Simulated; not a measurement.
# Ru2Sn7Mg2, r2SCAN: a self-consistent calculation at fixed positions

Program: an electronic-structure code (development build), plane waves with its own PAW datasets. The cell is a crystal's, with a point defect. It was generated, and needn't be a real material.

## Input

Lengths are in Å, energies in eV and positions fractional. Keys for the starting density, mixing and convergence are left out.

```yaml
crystal:
  lattice:
    - [0.085295, 6.893412, -0.062291]
    - [6.960339, 0.085295, 0.068075]
    - [3.46641, 3.540968, -5.695073]
  atoms:
    - { symbol: Ru, position: [0.236659, 0.258146, 0.496088] }
    - { symbol: Ru, position: [0.733091, 0.738641, 0.524018] }
    - { symbol: Sn, position: [0.709373, 0.525039, 0.279963] }
    - { symbol: Sn, position: [0.505107, 0.010949, 0.283169] }
    - { symbol: Sn, position: [0.009683, 0.217645, 0.295448] }
    - { symbol: Sn, position: [0.218501, 0.710898, 0.277439] }
    - { symbol: Sn, position: [0.795868, 0.303029, 0.721412] }
    - { symbol: Sn, position: [0.992632, 0.800154, 0.719905] }
    - { symbol: Sn, position: [0.277736, 0.483238, 0.722068] }
    - { symbol: Mg, position: [0.017044, 0.002942, 0.993211] }
    - { symbol: Mg, position: [0.507312, 0.522341, 0.979663] }
kpoints:
  mp_grid: { grid: [3, 3, 3], shift: [0.5, 0.0, 0.5] }
magnetization:
  spin_polarized: false
scf:
  occupations: { method: fermi_dirac }
  lower_state_search: "off"
hamiltonian:
  pseudopotentials: { kind: paw }
  xc: r2scan
basis:
  ecutwfc: 500
```

## Result

- Free energy: -57904.4146 eV per cell, -5264.0377 eV per atom (its zero depends on the PAW datasets)
- Energy extrapolated to zero smearing: -57904.3170 eV per cell
- Valence electrons: 150
- k-points at the start of the run: 14
- Spin: not polarised

Electrons near each atom are the smooth valence density's integral over a sphere (radii in Å: Ru 1.40, Sn 1.40, Mg 1.40). The spheres may overlap, only waves up to 11 Å⁻¹ are summed, and the values aren't ionic charges.

| Atom | Electrons |
|---|---|
| Ru 1 | 15.05 |
| Ru 2 | 14.98 |
| Sn 3 | 12.20 |
| Sn 4 | 12.20 |
| Sn 5 | 12.22 |
| Sn 6 | 12.24 |
| Sn 7 | 12.21 |
| Sn 8 | 12.24 |
| Sn 9 | 12.24 |
| Mg 10 | 8.85 |
| Mg 11 | 8.96 |

Long-wave Fourier components of the smooth valence density, as its integral over the cell times exp(-iG·r), in electrons:

| h k l | d, Å | Re | Im |
|---|---|---|---|
| 0 1 0 | 5.992 | -14.0 | 0.85 |
| 1 0 1 | 5.945 | -6.03 | 12.3 |
| 0 1 1 | 5.886 | 3.22 | -9.70 |
| 1 0 0 | 5.849 | 12.0 | -0.85 |
| 0 0 1 | 5.696 | -26.4 | -7.94 |
| 1 1 1 | 4.958 | 10.2 | 12.1 |
| 1 -1 0 | 4.836 | 24.0 | 2.72 |
| 1 1 0 | 3.742 | 4.79 | -5.57 |
| 1 1 2 | 3.738 | -7.65 | -3.24 |
| 1 -1 1 | 3.737 | -4.18 | 9.28 |
| 1 -1 -1 | 3.639 | -4.86 | -14.4 |
| 0 2 1 | 3.479 | 13.8 | -8.70 |
| 2 0 1 | 3.446 | 17.9 | -6.41 |
| 0 1 -1 | 3.362 | 2.89 | 11.2 |

This state isn't known to be the ground state.
